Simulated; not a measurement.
# Si9K3, PBE: a self-consistent calculation at fixed positions

Program: an electronic-structure code (development build), plane waves with its own PAW datasets. The cell is a known structure type with other elements put in, at an estimated volume. It was generated, and needn't be a real material.

## Input

Lengths are in Å, energies in eV and positions fractional. Keys for the starting density, mixing and convergence are left out.

```yaml
crystal:
  lattice:
    - [0.0, 6.158697, 0.0]
    - [6.158697, 0.0, 0.0]
    - [3.079348, 3.079348, -7.258884]
  atoms:
    - { symbol: Si, position: [0.3931, 0.6985, 0.2138] }
    - { symbol: Si, position: [0.3015, 0.6069, 0.7862] }
    - { symbol: Si, position: [0.3931, 0.0877, 0.2138] }
    - { symbol: Si, position: [0.9123, 0.6069, 0.7862] }
    - { symbol: Si, position: [0.2217, 0.428, 0.5566] }
    - { symbol: Si, position: [0.572, 0.7783, 0.4434] }
    - { symbol: Si, position: [0.2217, 0.0154, 0.5566] }
    - { symbol: Si, position: [0.9846, 0.7783, 0.4434] }
    - { symbol: K, position: [0.8725, 0.3725, 0.255] }
    - { symbol: K, position: [0.6275, 0.1275, 0.745] }
    - { symbol: K, position: [0.0, 0.0, 0.0] }
    - { symbol: Si, position: [0.5, 0.5, 0.0] }
kpoints:
  mp_grid: { grid: [3, 3, 3], shift: [0.0, 0.0, 0.5] }
magnetization:
  spin_polarized: false
scf:
  occupations: { method: fermi_dirac }
  lower_state_search: "off"
hamiltonian:
  pseudopotentials: { kind: paw }
  xc: pbe
basis:
  ecutwfc: 420
```

## Result

- Free energy: -10331.6114 eV per cell, -860.9676 eV per atom (its zero depends on the PAW datasets)
- Energy extrapolated to zero smearing: -10331.4899 eV per cell
- Valence electrons: 63
- k-points at the start of the run: 6
- Spin: not polarised

Electrons near each atom are the smooth valence density's integral over a sphere (radii in Å: Si 1.40, K 1.40). The spheres may overlap, only waves up to 11 Å⁻¹ are summed, and the values aren't ionic charges.

| Atom | Electrons |
|---|---|
| Si 1 | 3.30 |
| Si 2 | 3.30 |
| Si 3 | 3.30 |
| Si 4 | 3.30 |
| Si 5 | 3.20 |
| Si 6 | 3.20 |
| Si 7 | 3.20 |
| Si 8 | 3.20 |
| K 9 | 7.85 |
| K 10 | 7.85 |
| K 11 | 7.86 |
| Si 12 | 3.36 |

Long-wave Fourier components of the smooth valence density, as its integral over the cell times exp(-iG·r), in electrons:

| h k l | d, Å | Re | Im |
|---|---|---|---|
| 0 0 1 | 7.259 | 1.34 | 0.00 |
| 0 1 1 | 5.670 | 2.82 | 1.77 |
| 1 0 1 | 5.670 | 2.82 | -1.77 |
| 0 1 0 | 5.670 | 2.82 | -1.77 |
| 1 0 0 | 5.670 | 2.82 | 1.77 |
| 1 1 1 | 4.355 | -4.82 | 0.00 |
| 1 -1 0 | 4.355 | -4.82 | 0.00 |
| 0 1 2 | 3.805 | 2.89 | 5.95 |
| 0 1 -1 | 3.805 | 2.89 | -5.95 |
| 1 0 2 | 3.805 | 2.89 | -5.95 |
| 1 0 -1 | 3.805 | 2.89 | 5.95 |
| 1 1 0 | 3.734 | 5.71 | 0.00 |
| 1 1 2 | 3.734 | 5.71 | 0.00 |
| 1 -1 1 | 3.734 | 5.71 | 0.00 |

This state isn't known to be the ground state.
